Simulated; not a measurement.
# CeMg5, LDA: a self-consistent calculation at fixed positions

Program: an electronic-structure code (development build), plane waves with its own PAW datasets. The cell is a known structure type with other elements put in, at an estimated volume. It was generated, and needn't be a real material.

## Input

Lengths are in Å, energies in eV and positions fractional. Keys for the starting density, mixing and convergence are left out.

```yaml
crystal:
  lattice:
    - [5.493161, 0.0, 0.0]
    - [-2.74658, 4.757221, 0.0]
    - [0.0, 0.0, 4.279025]
  atoms:
    - { symbol: Ce, position: [0.0, 0.0, 0.0] }
    - { symbol: Mg, position: [0.3333, 0.6667, 0.0] }
    - { symbol: Mg, position: [0.6666, 0.3333, 0.0] }
    - { symbol: Mg, position: [0.5, 0.0, 0.5] }
    - { symbol: Mg, position: [0.5, 0.5, 0.5] }
    - { symbol: Mg, position: [0.0, 0.5, 0.5] }
kpoints:
  mp_grid: { grid: [4, 4, 4], shift: [0.0, 0.0, 0.5] }
magnetization:
  spin_polarized: false
scf:
  occupations: { method: fermi_dirac, width: 0.0172 }
  lower_state_search: "off"
hamiltonian:
  pseudopotentials: { kind: paw }
  xc: lda
basis:
  ecutwfc: 420
```

## Result

- Free energy: -15903.4712 eV per cell, -2650.5785 eV per atom (its zero depends on the PAW datasets)
- Energy extrapolated to zero smearing: -15903.4648 eV per cell
- Valence electrons: 62
- k-points at the start of the run: 14
- Spin: not polarised

Electrons near each atom are the smooth valence density's integral over a sphere (radii in Å: Ce 1.40, Mg 1.40). The spheres may overlap, only waves up to 11 Å⁻¹ are summed, and the values aren't ionic charges.

| Atom | Electrons |
|---|---|
| Ce 1 | 9.37 |
| Mg 2 | 9.37 |
| Mg 3 | 9.37 |
| Mg 4 | 9.35 |
| Mg 5 | 9.35 |
| Mg 6 | 9.35 |

Long-wave Fourier components of the smooth valence density, as its integral over the cell times exp(-iG·r), in electrons:

| h k l | d, Å | Re | Im |
|---|---|---|---|
| 0 1 0 | 4.757 | -9.02 | 0.00 |
| 1 0 0 | 4.757 | -9.02 | 0.00 |
| 1 -1 0 | 4.757 | -9.02 | 0.00 |
| 0 0 1 | 4.279 | -1.07 | 0.00 |
| 0 1 1 | 3.181 | 4.98 | 0.00 |
| 0 1 -1 | 3.181 | 4.98 | 0.00 |
| 1 0 1 | 3.181 | 4.98 | 0.00 |
| 1 0 -1 | 3.181 | 4.98 | 0.00 |
| 1 -1 1 | 3.181 | 4.98 | 0.00 |
| 1 -1 -1 | 3.181 | 4.98 | 0.00 |
| 1 1 0 | 2.747 | 10.6 | 0.00 |
| 1 -2 0 | 2.747 | 10.6 | 0.00 |
| 2 -1 0 | 2.747 | 10.6 | 0.01 |
| 0 2 0 | 2.379 | 15.4 | 0.00 |

This state isn't known to be the ground state.
